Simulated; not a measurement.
# Li2O8P2Ni2, r2SCAN: a self-consistent calculation at fixed positions

Program: an electronic-structure code (development build), plane waves with its own PAW datasets. The cell is disordered. It was generated, and needn't be a real material.

## Input

Lengths are in Å, energies in eV and positions fractional. Keys for the starting density, mixing and convergence are left out.

```yaml
crystal:
  lattice:
    - [7.142421, 1.197036, -0.430094]
    - [0.248961, 4.723046, 0.696293]
    - [-0.662737, 0.16079, 4.4407]
  atoms:
    - { symbol: Li, position: [0.854257, 0.06743, 0.975205] }
    - { symbol: Li, position: [0.100098, 0.56813, 0.329828] }
    - { symbol: O, position: [0.800839, 0.552632, 0.072304] }
    - { symbol: O, position: [0.506608, 0.610915, 0.515318] }
    - { symbol: O, position: [0.758513, 0.97699, 0.423924] }
    - { symbol: O, position: [0.326117, 0.047936, 0.560561] }
    - { symbol: P, position: [0.80815, 0.519128, 0.550645] }
    - { symbol: P, position: [0.028574, 0.079901, 0.523762] }
    - { symbol: O, position: [0.378574, 0.36735, 0.698412] }
    - { symbol: O, position: [0.591905, 0.96817, 0.688388] }
    - { symbol: O, position: [0.031184, 0.677312, 0.803842] }
    - { symbol: O, position: [0.154182, 0.294612, 0.855213] }
    - { symbol: Ni, position: [0.4628, 0.262469, 0.215975] }
    - { symbol: Ni, position: [0.324772, 0.832473, 0.038708] }
kpoints:
  mp_grid: { grid: [3, 4, 4], shift: [0.0, 0.0, 0.5] }
magnetization:
  spin_polarized: false
scf:
  occupations: { method: fermi_dirac }
  lower_state_search: "off"
hamiltonian:
  pseudopotentials: { kind: paw }
  xc: r2scan
basis:
  ecutwfc: 500
```

## Result

- Free energy: -18141.3246 eV per cell, -1295.8089 eV per atom (its zero depends on the PAW datasets)
- Energy extrapolated to zero smearing: -18141.1670 eV per cell
- Valence electrons: 100
- k-points at the start of the run: 24
- Spin: not polarised

Electrons near each atom are the smooth valence density's integral over a sphere (radii in Å: Li 1.40, O 0.95, P 1.39, Ni 1.38). The spheres may overlap, only waves up to 11 Å⁻¹ are summed, and the values aren't ionic charges.

| Atom | Electrons |
|---|---|
| Li 1 | 2.82 |
| Li 2 | 2.88 |
| O 3 | 5.46 |
| O 4 | 5.41 |
| O 5 | 5.53 |
| O 6 | 5.46 |
| P 7 | 4.34 |
| P 8 | 4.55 |
| O 9 | 5.36 |
| O 10 | 5.35 |
| O 11 | 5.52 |
| O 12 | 5.48 |
| Ni 13 | 17.21 |
| Ni 14 | 17.19 |

Long-wave Fourier components of the smooth valence density, as its integral over the cell times exp(-iG·r), in electrons:

| h k l | d, Å | Re | Im |
|---|---|---|---|
| 1 0 0 | 6.889 | -21.2 | -15.7 |
| 0 1 0 | 4.562 | 5.20 | -1.97 |
| 1 1 0 | 4.330 | -6.62 | 5.14 |
| 0 0 1 | 4.295 | 5.60 | -2.87 |
| 1 0 -1 | 4.119 | -0.65 | -25.3 |
| 0 1 1 | 3.543 | -8.60 | 7.50 |
| 2 0 0 | 3.444 | 3.11 | 19.7 |
| 1 -1 0 | 3.432 | -4.64 | -12.3 |
| 1 0 1 | 3.303 | 4.02 | 0.73 |
| 1 -1 -1 | 3.159 | -2.19 | -9.14 |
| 2 1 0 | 3.151 | -10.3 | -9.49 |
| 1 1 1 | 3.142 | 10.0 | -14.8 |
| 2 0 -1 | 3.074 | -19.4 | 13.3 |
| 1 1 -1 | 2.965 | -1.14 | -2.16 |

This state isn't known to be the ground state.
